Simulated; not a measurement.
# V2Rh4Sn2, r2SCAN: a self-consistent calculation at fixed positions

Program: an electronic-structure code (development build), plane waves with its own PAW datasets. The cell is disordered. It was generated, and needn't be a real material.

## Input

Lengths are in Å, energies in eV and positions fractional. Keys for the starting density, mixing and convergence are left out.

```yaml
crystal:
  lattice:
    - [4.892019, -0.545299, 0.543975]
    - [-0.286206, 5.442987, 0.322233]
    - [-0.516262, -0.952458, 4.889495]
  atoms:
    - { symbol: V, position: [0.018377, 0.767623, 0.664758] }
    - { symbol: V, position: [0.858784, 0.859058, 0.180872] }
    - { symbol: Rh, position: [0.656937, 0.173937, 0.913873] }
    - { symbol: Rh, position: [0.54972, 0.463808, 0.332636] }
    - { symbol: Rh, position: [0.090075, 0.454876, 0.104282] }
    - { symbol: Rh, position: [0.009478, 0.253398, 0.539566] }
    - { symbol: Sn, position: [0.516545, 0.591643, 0.835609] }
    - { symbol: Sn, position: [0.368293, 0.926883, 0.246415] }
kpoints:
  mp_grid: { grid: [4, 4, 4], shift: [0.0, 0.5, 0.0] }
magnetization:
  spin_polarized: false
scf:
  occupations: { method: gaussian, width: 0.2955 }
  lower_state_search: "off"
hamiltonian:
  pseudopotentials: { kind: paw }
  xc: r2scan
basis:
  ecutwfc: 500
```

## Result

- Free energy: -43569.9509 eV per cell, -5446.2439 eV per atom (its zero depends on the PAW datasets)
- Energy extrapolated to zero smearing: -43569.7193 eV per cell
- Valence electrons: 122
- k-points at the start of the run: 32
- Spin: not polarised

Electrons near each atom are the smooth valence density's integral over a sphere (radii in Å: V 1.40, Rh 1.40, Sn 1.40). The spheres may overlap, only waves up to 11 Å⁻¹ are summed, and the values aren't ionic charges.

| Atom | Electrons |
|---|---|
| V 1 | 11.99 |
| V 2 | 12.51 |
| Rh 3 | 16.46 |
| Rh 4 | 16.45 |
| Rh 5 | 16.45 |
| Rh 6 | 16.24 |
| Sn 7 | 12.72 |
| Sn 8 | 12.63 |

Long-wave Fourier components of the smooth valence density, as its integral over the cell times exp(-iG·r), in electrons:

| h k l | d, Å | Re | Im |
|---|---|---|---|
| 0 1 0 | 5.352 | -12.9 | -3.93 |
| 0 0 1 | 4.968 | 7.66 | -12.3 |
| 1 0 0 | 4.892 | 3.78 | 7.90 |
| 1 -1 0 | 3.922 | -0.33 | 5.67 |
| 0 1 -1 | 3.889 | -2.88 | 1.73 |
| 1 0 1 | 3.498 | -16.5 | 10.4 |
| 1 0 -1 | 3.474 | -4.69 | 2.00 |
| 0 1 1 | 3.435 | 2.32 | 2.84 |
| 1 1 0 | 3.364 | 9.79 | 4.28 |
| 1 -1 1 | 3.234 | -14.5 | 1.18 |
| 1 -1 -1 | 2.943 | -11.6 | 6.45 |
| 1 1 -1 | 2.885 | -2.42 | 7.35 |
| 1 1 1 | 2.695 | -9.82 | 25.4 |
| 0 2 0 | 2.676 | 0.15 | 10.0 |

This state isn't known to be the ground state.
